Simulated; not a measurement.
# SnMn3NVF3K, r2SCAN: a self-consistent calculation at fixed positions

Program: an electronic-structure code (development build), plane waves with its own PAW datasets. The cell is a stack of two films. It was generated, and needn't be a real material.

## Input

Lengths are in Å, energies in eV and positions fractional. Keys for the starting density, mixing and convergence are left out.

```yaml
crystal:
  lattice:
    - [4.041537, 0.01412, -0.003376]
    - [-0.01412, -4.062412, 0.004054]
    - [-0.007474, -0.008975, 8.918847]
  atoms:
    - { symbol: Sn, position: [0.074976, 0.05741, 0.307116] }
    - { symbol: Mn, position: [0.599163, 0.64991, 0.322024], spin: 4.5 }
    - { symbol: Mn, position: [0.589616, 0.140566, 0.101157], spin: -4.5 }
    - { symbol: Mn, position: [0.091303, 0.607034, 0.095507], spin: 4.5 }
    - { symbol: "N", position: [0.598749, 0.616131, 0.117688] }
    - { symbol: V, position: [0.833089, 0.233301, 0.854778], spin: -2.0 }
    - { symbol: F, position: [0.317916, 0.256882, 0.846663] }
    - { symbol: F, position: [0.789859, 0.23731, 0.637337] }
    - { symbol: F, position: [0.795617, 0.703225, 0.83521] }
    - { symbol: K, position: [0.300043, 0.80826, 0.599962] }
kpoints:
  mp_grid: { grid: [5, 5, 2], shift: [0.0, 0.0, 0.5] }
magnetization:
  spin_polarized: true
scf:
  occupations: { method: fermi_dirac }
hamiltonian:
  pseudopotentials: { kind: paw }
  xc: r2scan
basis:
  ecutwfc: 500
```

## Result

- Free energy: -25028.4075 eV per cell, -2502.8407 eV per atom (its zero depends on the PAW datasets)
- Energy extrapolated to zero smearing: -25028.3622 eV per cell
- Valence electrons: 107
- k-points at the start of the run: 25
- Spin: collinear
- Total spin moment of the cell: about -0.7 μB

Electrons near each atom are the smooth valence density's integral over a sphere (radii in Å: Sn 1.40, Mn 1.40, N 1.02, V 1.40, F 0.96, K 1.40). The spheres may overlap, only waves up to 11 Å⁻¹ are summed, and the values aren't ionic charges. The spin moments are the program's own, from other spheres that don't overlap.

| Atom | Electrons | Spin moment, μB |
|---|---|---|
| Sn 1 | 12.55 | 0.01 |
| Mn 2 | 14.71 | 2.97 |
| Mn 3 | 14.71 | -3.01 |
| Mn 4 | 14.52 | -3.28 |
| N 5 | 5.10 | 0.04 |
| V 6 | 12.62 | 1.85 |
| F 7 | 6.78 | 0.02 |
| F 8 | 6.74 | 0.02 |
| F 9 | 6.77 | 0.02 |
| K 10 | 7.90 | 0.01 |

Long-wave Fourier components of the smooth valence density, as its integral over the cell times exp(-iG·r), in electrons:

| h k l | d, Å | Re | Im |
|---|---|---|---|
| 0 0 1 | 8.919 | 19.7 | -13.6 |
| 0 0 2 | 4.459 | -13.9 | -2.07 |
| 0 1 0 | 4.062 | -0.58 | -3.41 |
| 1 0 0 | 4.042 | -0.35 | 13.7 |
| 0 1 1 | 3.700 | 8.06 | -8.01 |
| 0 1 -1 | 3.694 | -20.9 | -10.1 |
| 1 0 -1 | 3.683 | 6.11 | -0.31 |
| 1 0 1 | 3.679 | -2.73 | 11.8 |
| 0 1 2 | 3.006 | 1.39 | 1.91 |
| 0 1 -2 | 3.000 | -5.47 | -0.44 |
| 1 0 -2 | 2.997 | 4.86 | -10.5 |
| 1 0 2 | 2.992 | -7.95 | -1.36 |
| 0 0 3 | 2.973 | -2.52 | -4.00 |
| 1 -1 0 | 2.875 | -6.08 | -0.12 |

This state isn't known to be the ground state.
